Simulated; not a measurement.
# F6CrCs2, a composed functional: a self-consistent calculation at fixed positions

Program: an electronic-structure code (development build), plane waves with its own PAW datasets. The cell is strained, with displaced atoms. It was generated, and needn't be a real material.

## Input

Lengths are in Å, energies in eV and positions fractional. Keys for the starting density, mixing and convergence are left out.

```yaml
crystal:
  lattice:
    - [-0.120277, 4.600012, 4.575085]
    - [4.309297, 0.002373, 4.452435]
    - [4.296036, 4.4641, 0.015634]
  atoms:
    - { symbol: F, position: [0.809389, 0.186786, 0.1921] }
    - { symbol: F, position: [0.194665, 0.803682, 0.200305] }
    - { symbol: F, position: [0.195742, 0.815108, 0.808827] }
    - { symbol: F, position: [0.811674, 0.194453, 0.80556] }
    - { symbol: F, position: [0.183927, 0.190436, 0.816587] }
    - { symbol: F, position: [0.812355, 0.805103, 0.185216] }
    - { symbol: Cr, position: [0.00325, 0.99845, 0.012028] }
    - { symbol: Cs, position: [0.247986, 0.253205, 0.250852] }
    - { symbol: Cs, position: [0.758272, 0.748484, 0.743875] }
kpoints:
  mp_grid: { grid: [4, 4, 4], shift: [0.0, 0.0, 0.0] }
magnetization:
  spin_polarized: false
scf:
  occupations: { method: tetrahedron }
  lower_state_search: "off"
hamiltonian:
  pseudopotentials: { kind: paw }
  xc: { exchange: b88, correlation: lyp }
basis:
  ecutwfc: 420
```

## Result

- Free energy: -19633.8494 eV per cell, -2181.5388 eV per atom (its zero depends on the PAW datasets)
- Valence electrons: 74
- k-points at the start of the run: 36
- Spin: not polarised

Electrons near each atom are the smooth valence density's integral over a sphere (radii in Å: F 0.96, Cr 1.40, Cs 1.40). The spheres may overlap, only waves up to 11 Å⁻¹ are summed, and the values aren't ionic charges.

| Atom | Electrons |
|---|---|
| F 1 | 6.86 |
| F 2 | 6.78 |
| F 3 | 6.81 |
| F 4 | 6.75 |
| F 5 | 6.81 |
| F 6 | 6.78 |
| Cr 7 | 17.86 |
| Cs 8 | 6.68 |
| Cs 9 | 6.69 |

Long-wave Fourier components of the smooth valence density, as its integral over the cell times exp(-iG·r), in electrons:

| h k l | d, Å | Re | Im |
|---|---|---|---|
| 1 0 0 | 5.301 | 26.6 | -0.34 |
| 0 1 0 | 5.113 | 25.5 | 0.20 |
| 1 1 1 | 5.111 | 25.9 | -1.09 |
| 0 0 1 | 5.093 | 25.4 | -0.94 |
| 1 0 1 | 4.528 | 16.1 | -0.81 |
| 1 1 0 | 4.503 | 16.8 | -0.55 |
| 0 1 1 | 4.361 | 17.0 | -0.80 |
| 2 1 1 | 3.242 | 10.9 | -1.49 |
| 1 -1 0 | 3.188 | 10.8 | -0.11 |
| 1 0 -1 | 3.170 | 11.2 | 0.23 |
| 0 1 -1 | 3.146 | 10.3 | 0.25 |
| 1 2 1 | 3.096 | 10.8 | -1.14 |
| 1 1 2 | 3.095 | 10.2 | -0.61 |
| 2 0 1 | 2.772 | 6.84 | -0.55 |

This state isn't known to be the ground state.
